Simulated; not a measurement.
# Ca4OSb2, r2SCAN: a self-consistent calculation at fixed positions

Program: an electronic-structure code (development build), plane waves with its own PAW datasets. The cell is strained, with displaced atoms. It was generated, and needn't be a real material. It carries a charge of +1 e.

## Input

Lengths are in Å, energies in eV and positions fractional. Keys for the starting density, mixing and convergence are left out.

```yaml
crystal:
  lattice:
    - [-0.001901, 4.848295, -0.055111]
    - [4.575609, -0.001901, 0.023625]
    - [2.24558, 2.51948, -8.434824]
  atoms:
    - { symbol: Ca, position: [0.490065, 0.964278, 0.006156], spin: 0.1429 }
    - { symbol: Ca, position: [0.003355, 0.51743, 0.995711], spin: 0.1429 }
    - { symbol: Ca, position: [0.360763, 0.340667, 0.329354], spin: 0.1429 }
    - { symbol: Ca, position: [0.682581, 0.67566, 0.661882], spin: 0.1429 }
    - { symbol: O, position: [0.487763, 0.505692, 0.004546], spin: 0.1429 }
    - { symbol: Sb, position: [0.121287, 0.110454, 0.73213], spin: 0.1429 }
    - { symbol: Sb, position: [0.87926, 0.842812, 0.275825], spin: 0.1429 }
kpoints:
  mp_grid: { grid: [4, 4, 2], shift: [0.0, 0.5, 0.0] }
magnetization:
  spin_polarized: true
scf:
  occupations: { method: fermi_dirac, width: 0.0671 }
hamiltonian:
  pseudopotentials: { kind: paw }
  xc: r2scan
basis:
  ecutwfc: 500
total_charge: 1.0
```

## Result

- Free energy: -20870.5339 eV per cell, -2981.5048 eV per atom (its zero depends on the PAW datasets)
- Energy extrapolated to zero smearing: -20870.4979 eV per cell
- Valence electrons: 75
- k-points at the start of the run: 16
- Spin: collinear
- Total spin moment of the cell: about -0.1 μB

Electrons near each atom are the smooth valence density's integral over a sphere (radii in Å: Ca 1.40, O 0.95, Sb 1.40). The spheres may overlap, only waves up to 11 Å⁻¹ are summed, and the values aren't ionic charges. The spin moments are the program's own, from other spheres that don't overlap.

| Atom | Electrons | Spin moment, μB |
|---|---|---|
| Ca 1 | 8.60 | 0.00 |
| Ca 2 | 8.47 | 0.00 |
| Ca 3 | 8.27 | -0.01 |
| Ca 4 | 8.26 | 0.01 |
| O 5 | 5.65 | 0.00 |
| Sb 6 | 13.15 | 0.07 |
| Sb 7 | 13.15 | -0.10 |

Long-wave Fourier components of the smooth valence density, as the integral over the cell of the density times exp(-iG·r), in electrons:

| h k l | d, Å | Re | Im |
|---|---|---|---|
| 0 0 1 | 8.417 | 11.1 | -0.42 |
| 1 0 1 | 4.687 | 1.50 | -0.02 |
| 1 0 0 | 4.630 | 3.94 | -0.02 |
| 0 1 0 | 4.426 | 2.63 | 5.27 |
| 0 1 1 | 4.404 | 2.14 | 4.31 |
| 0 0 2 | 4.209 | -9.15 | 0.23 |
| 1 0 2 | 3.710 | -10.8 | 0.11 |
| 1 0 -1 | 3.627 | -8.57 | -3.99 |
| 0 1 -1 | 3.564 | -9.27 | -1.33 |
| 0 1 2 | 3.529 | -9.50 | 0.16 |
| 1 -1 0 | 3.328 | 23.8 | -2.88 |
| 1 1 1 | 3.326 | 23.9 | -0.40 |
| 1 -1 1 | 3.120 | -16.8 | 1.90 |
| 1 1 2 | 3.102 | -17.1 | -0.45 |

This state isn't known to be the ground state.
